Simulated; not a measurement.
# Pb2W2Br8, r2SCAN with spin-orbit coupling: a self-consistent calculation at fixed positions

Program: an electronic-structure code (development build), plane waves with its own PAW datasets. The cell is a known structure type with other elements put in, at an estimated volume. It was generated, and needn't be a real material.

## Input

Lengths are in Å, energies in eV and positions fractional. Keys for the starting density, mixing and convergence are left out.

```yaml
crystal:
  lattice:
    - [0.0, 7.144065, 0.0]
    - [7.144065, 0.0, 0.0]
    - [3.572032, 3.572032, -7.95852]
  atoms:
    - { symbol: Pb, position: [0.625, 0.875, 0.25] }
    - { symbol: Pb, position: [0.375, 0.125, 0.75] }
    - { symbol: W, position: [0.875, 0.625, 0.75] }
    - { symbol: W, position: [0.125, 0.375, 0.25] }
    - { symbol: Br, position: [0.6581, 0.3095, 0.9118] }
    - { symbol: Br, position: [0.8095, 0.4301, 0.4118] }
    - { symbol: Br, position: [0.9301, 0.7787, 0.9118] }
    - { symbol: Br, position: [0.2787, 0.1581, 0.4118] }
    - { symbol: Br, position: [0.3419, 0.6905, 0.0882] }
    - { symbol: Br, position: [0.1905, 0.5699, 0.5882] }
    - { symbol: Br, position: [0.0699, 0.2213, 0.0882] }
    - { symbol: Br, position: [0.7213, 0.8419, 0.5882] }
kpoints:
  mp_grid: { grid: [3, 3, 3], shift: [0.0, 0.0, 0.5] }
magnetization:
  noncollinear: true
  spin_orbit: true
scf:
  occupations: { method: fermi_dirac }
hamiltonian:
  pseudopotentials: { kind: paw_fr }
  xc: r2scan
basis:
  ecutwfc: 500
```

## Result

- Free energy: -66837.3916 eV per cell, -5569.7826 eV per atom (its zero depends on the PAW datasets)
- Energy extrapolated to zero smearing: -66837.2256 eV per cell
- Valence electrons: 112
- k-points at the start of the run: 27 (the crystal's symmetry wasn't imposed)
- Spin: spinor wavefunctions, with every site's spin moment under 0.01 μB

Electrons near each atom are the smooth valence density's integral over a sphere (radii in Å: Pb 1.40, W 1.40, Br 1.40). The spheres may overlap, only waves up to 11 Å⁻¹ are summed, and the values aren't ionic charges.

| Atom | Electrons |
|---|---|
| Pb 1 | 11.89 |
| Pb 2 | 11.89 |
| W 3 | 12.74 |
| W 4 | 12.74 |
| Br 5 | 6.22 |
| Br 6 | 6.22 |
| Br 7 | 6.22 |
| Br 8 | 6.22 |
| Br 9 | 6.22 |
| Br 10 | 6.22 |
| Br 11 | 6.22 |
| Br 12 | 6.22 |

Long-wave Fourier components of the smooth valence density, as its integral over the cell times exp(-iG·r), in electrons:

| h k l | d, Å | Re | Im |
|---|---|---|---|
| 0 1 0 | 6.518 | -6.37 | 0.00 |
| 1 0 0 | 6.518 | 6.37 | 0.00 |
| 0 1 1 | 6.518 | -6.37 | 0.00 |
| 1 0 1 | 6.518 | -6.37 | 0.00 |
| 1 1 0 | 4.265 | -40.6 | 0.00 |
| 1 -1 1 | 4.265 | 40.6 | 0.00 |
| 1 -1 -1 | 4.265 | -40.6 | 0.00 |
| 1 1 2 | 4.265 | 40.6 | 0.00 |
| 0 1 -1 | 4.260 | 7.45 | 0.00 |
| 1 0 -1 | 4.260 | 7.45 | 0.00 |
| 0 1 2 | 4.260 | 7.45 | 0.00 |
| 1 0 2 | 4.260 | -7.45 | 0.00 |
| 0 0 2 | 3.979 | -22.8 | 0.00 |
| 0 2 1 | 3.572 | 18.3 | 0.00 |

A later search on this cell and these settings reached a state 29 meV per atom lower, so the state above isn't the ground state.
